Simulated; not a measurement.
# Eu2Pt2Ge6, r2SCAN +U: a self-consistent calculation at fixed positions

Program: an electronic-structure code (development build), plane waves with its own PAW datasets. The cell matches entry 8102937 of the Crystallography Open Database, at 0.964 times its volume per atom.

## Input

Lengths are in Å, energies in eV and positions fractional. Keys for the starting density, mixing and convergence are left out.

```yaml
crystal:
  lattice:
    - [-2.20457098, 2.20457098, 4.97020042]
    - [2.20457098, -2.20457098, 4.97020042]
    - [4.40914197, 4.40914197, -9.94040083]
  atoms:
    - { symbol: Eu, position: [0.0, 0.0, 0.0], spin: 7.0 }
    - { symbol: Eu, position: [0.0, 0.0, 0.5], spin: -7.0 }
    - { symbol: Pt, position: [0.64751, 0.64751, 0.0], spin: 0.0 }
    - { symbol: Pt, position: [0.64751, 0.64751, 0.5], spin: 0.0 }
    - { symbol: Ge, position: [0.4045, 0.4045, 0.0], spin: 0.0 }
    - { symbol: Ge, position: [0.4045, 0.4045, 0.5], spin: 0.0 }
    - { symbol: Ge, position: [0.75688, 0.25688, 0.25], spin: 0.0 }
    - { symbol: Ge, position: [0.75688, 0.25688, 0.75], spin: 0.0 }
    - { symbol: Ge, position: [0.25688, 0.75688, 0.25], spin: 0.0 }
    - { symbol: Ge, position: [0.25688, 0.75688, 0.75], spin: 0.0 }
kpoints:
  mp_grid: { grid: [5, 5, 3], shift: [0.0, 0.0, 0.5] }
magnetization:
  spin_polarized: true
scf:
  occupations: { method: fermi_dirac }
hamiltonian:
  pseudopotentials: { kind: paw }
  xc: r2scan
  hubbard: { projectors: atomic, sites: [{ species: Eu, l: f, u_eff: 2.4 }] }
basis:
  ecutwfc: 500
```

## Result

- Free energy: -68457.9051 eV per cell, -6845.7905 eV per atom (its zero depends on the PAW datasets)
- Energy extrapolated to zero smearing: -68457.8521 eV per cell
- Valence electrons: 154
- k-points at the start of the run: 24
- Spin: collinear
- Total spin moment of the cell: about 0.0 μB

Electrons near each atom are the smooth valence density's integral over a sphere (radii in Å: Eu 1.40, Pt 1.40, Ge 1.40). The spheres may overlap, only waves up to 11 Å⁻¹ are summed, and the values aren't ionic charges. The spin moments are the program's own, from other spheres that don't overlap.

| Atom | Electrons | Spin moment, μB |
|---|---|---|
| Eu 1 | 14.89 | 6.88 |
| Eu 2 | 14.89 | -6.88 |
| Pt 3 | 17.27 | -0.01 |
| Pt 4 | 17.27 | 0.01 |
| Ge 5 | 13.20 | 0.00 |
| Ge 6 | 13.20 | 0.00 |
| Ge 7 | 13.20 | 0.00 |
| Ge 8 | 13.20 | 0.00 |
| Ge 9 | 13.20 | 0.00 |
| Ge 10 | 13.20 | 0.00 |

Long-wave Fourier components of the smooth valence density, as its integral over the cell times exp(-iG·r), in electrons:

| h k l | d, Å | Re | Im |
|---|---|---|---|
| 1 1 -2 | 4.970 | -20.4 | -2.06 |
| 0 1 0 | 4.030 | -10.6 | 9.03 |
| 1 0 0 | 4.030 | -10.6 | 9.03 |
| 0 1 -2 | 4.030 | -10.6 | 9.03 |
| 1 0 -2 | 4.030 | -10.6 | 9.03 |
| 0 0 2 | 3.118 | 22.8 | 0.00 |
| 1 -1 0 | 3.118 | 22.8 | 0.00 |
| 1 2 -2 | 2.649 | 39.3 | -10.8 |
| 2 1 -2 | 2.649 | 39.3 | -10.8 |
| 1 2 -4 | 2.649 | 39.3 | -10.8 |
| 2 1 -4 | 2.649 | 39.3 | -10.8 |
| 1 1 0 | 2.641 | 54.0 | -4.68 |
| 1 1 -4 | 2.641 | 54.0 | -4.67 |
| 0 2 -2 | 2.641 | 54.0 | -4.66 |

This state isn't known to be the ground state.
